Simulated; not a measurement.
# PdBr2, PBE with spin-orbit coupling: a self-consistent calculation at fixed positions

Program: an electronic-structure code (development build), plane waves with its own PAW datasets. The cell is a known structure type with other elements put in, at an estimated volume. It was generated, and needn't be a real material.

## Input

Lengths are in Å, energies in eV and positions fractional. Keys for the starting density, mixing and convergence are left out.

```yaml
crystal:
  lattice:
    - [3.869521, 0.0, 0.0]
    - [-1.93476, 3.351108, 0.0]
    - [0.0, 0.0, 6.380887]
  atoms:
    - { symbol: Pd, position: [0.0, 0.0, 0.0] }
    - { symbol: Br, position: [0.6667, 0.3333, 0.2381] }
    - { symbol: Br, position: [0.3333, 0.6667, 0.7619] }
kpoints:
  mp_grid: { grid: [5, 5, 3], shift: [0.0, 0.0, 0.0] }
magnetization:
  noncollinear: true
  spin_orbit: true
scf:
  occupations: { method: cold, width: 0.045 }
hamiltonian:
  pseudopotentials: { kind: paw_fr }
  xc: pbe
basis:
  ecutwfc: 420
```

## Result

- Free energy: -12542.4327 eV per cell, -4180.8109 eV per atom (its zero depends on the PAW datasets)
- Energy extrapolated to zero smearing: -12542.4314 eV per cell
- Valence electrons: 32
- k-points at the start of the run: 24
- Spin: spinor wavefunctions, with every site's spin moment under 0.01 μB

Electrons near each atom are the smooth valence density's integral over a sphere (radii in Å: Pd 1.40, Br 1.40). The spheres may overlap, only waves up to 11 Å⁻¹ are summed, and the values aren't ionic charges.

| Atom | Electrons |
|---|---|
| Pd 1 | 17.02 |
| Br 2 | 5.98 |
| Br 3 | 5.98 |

Long-wave Fourier components of the smooth valence density, as the integral over the cell of the density times exp(-iG·r), in electrons:

| h k l | d, Å | Re | Im |
|---|---|---|---|
| 0 0 1 | 6.381 | 17.0 | 0.00 |
| 0 1 0 | 3.351 | 9.17 | 0.00 |
| 1 0 0 | 3.351 | 9.17 | 0.00 |
| 1 -1 0 | 3.351 | 9.17 | 0.00 |
| 0 0 2 | 3.190 | 6.01 | 0.00 |
| 0 1 1 | 2.967 | 6.54 | 0.00 |
| 0 1 -1 | 2.967 | 16.0 | 0.00 |
| 1 0 1 | 2.967 | 16.0 | 0.00 |
| 1 0 -1 | 2.967 | 6.54 | 0.00 |
| 1 -1 1 | 2.967 | 6.54 | 0.00 |
| 1 -1 -1 | 2.967 | 16.0 | 0.00 |
| 0 1 2 | 2.311 | 10.0 | 0.00 |
| 0 1 -2 | 2.311 | 10.8 | 0.00 |
| 1 0 2 | 2.311 | 10.8 | 0.00 |

A later search on this cell and these settings reached a state 43 meV per atom lower, so the state above isn't the ground state.
